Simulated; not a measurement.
# V4Fe4, r2SCAN: a self-consistent calculation at fixed positions

Program: an electronic-structure code (development build), plane waves with its own PAW datasets. The cell is strained, with displaced atoms. It was generated, and needn't be a real material.

## Input

Lengths are in Å, energies in eV and positions fractional. Keys for the starting density, mixing and convergence are left out.

```yaml
crystal:
  lattice:
    - [2.888878, 2.871798, -2.876074]
    - [-2.889274, 2.902087, 2.905967]
    - [2.890955, 0.014748, 2.892899]
  atoms:
    - { symbol: V, position: [0.254369, 0.261452, 0.517813] }
    - { symbol: V, position: [0.731906, 0.767782, 0.502515] }
    - { symbol: V, position: [0.509977, 0.006835, 0.049329] }
    - { symbol: V, position: [0.995792, 0.464132, 0.976843] }
    - { symbol: Fe, position: [0.994551, 0.987634, 0.044052] }
    - { symbol: Fe, position: [0.461247, 0.499996, 0.988397] }
    - { symbol: Fe, position: [0.774272, 0.256914, 0.513883] }
    - { symbol: Fe, position: [0.250245, 0.70929, 0.53075] }
kpoints:
  mp_grid: { grid: [4, 4, 5], shift: [0.5, 0.0, 0.0] }
magnetization:
  spin_polarized: false
scf:
  occupations: { method: fermi_dirac }
  lower_state_search: "off"
hamiltonian:
  pseudopotentials: { kind: paw }
  xc: r2scan
basis:
  ecutwfc: 500
```

## Result

- Free energy: -29609.8603 eV per cell, -3701.2325 eV per atom (its zero depends on the PAW datasets)
- Energy extrapolated to zero smearing: -29609.6599 eV per cell
- Valence electrons: 116
- k-points at the start of the run: 40
- Spin: not polarised

Electrons near each atom are the smooth valence density's integral over a sphere (radii in Å: V 1.40, Fe 1.40). The spheres may overlap, only waves up to 11 Å⁻¹ are summed, and the values aren't ionic charges.

| Atom | Electrons |
|---|---|
| V 1 | 12.69 |
| V 2 | 12.58 |
| V 3 | 12.51 |
| V 4 | 12.74 |
| Fe 5 | 16.14 |
| Fe 6 | 16.28 |
| Fe 7 | 16.28 |
| Fe 8 | 16.28 |

Long-wave Fourier components of the smooth valence density, as the integral over the cell of the density times exp(-iG·r), in electrons:

| h k l | d, Å | Re | Im |
|---|---|---|---|
| 0 1 0 | 4.732 | -3.49 | -2.24 |
| 1 0 0 | 4.699 | 0.98 | -2.16 |
| 0 0 1 | 4.090 | -0.77 | 0.72 |
| 1 -1 0 | 4.087 | 0.04 | 12.4 |
| 0 1 1 | 3.104 | 2.61 | -9.45 |
| 1 0 1 | 3.094 | 2.24 | -1.83 |
| 0 1 -1 | 3.085 | 2.43 | 7.70 |
| 1 0 -1 | 3.077 | -2.82 | -1.66 |
| 1 -1 -1 | 2.892 | 13.2 | 0.76 |
| 1 -1 1 | 2.890 | 10.7 | -5.25 |
| 1 1 0 | 2.887 | 11.9 | 4.28 |
| 1 -2 0 | 2.471 | 5.43 | -7.68 |
| 2 -1 0 | 2.457 | -0.99 | -4.57 |
| 1 1 1 | 2.366 | 0.75 | 2.18 |

This state isn't known to be the ground state. Spin polarisation was switched off, and a magnetic state may lie much lower.
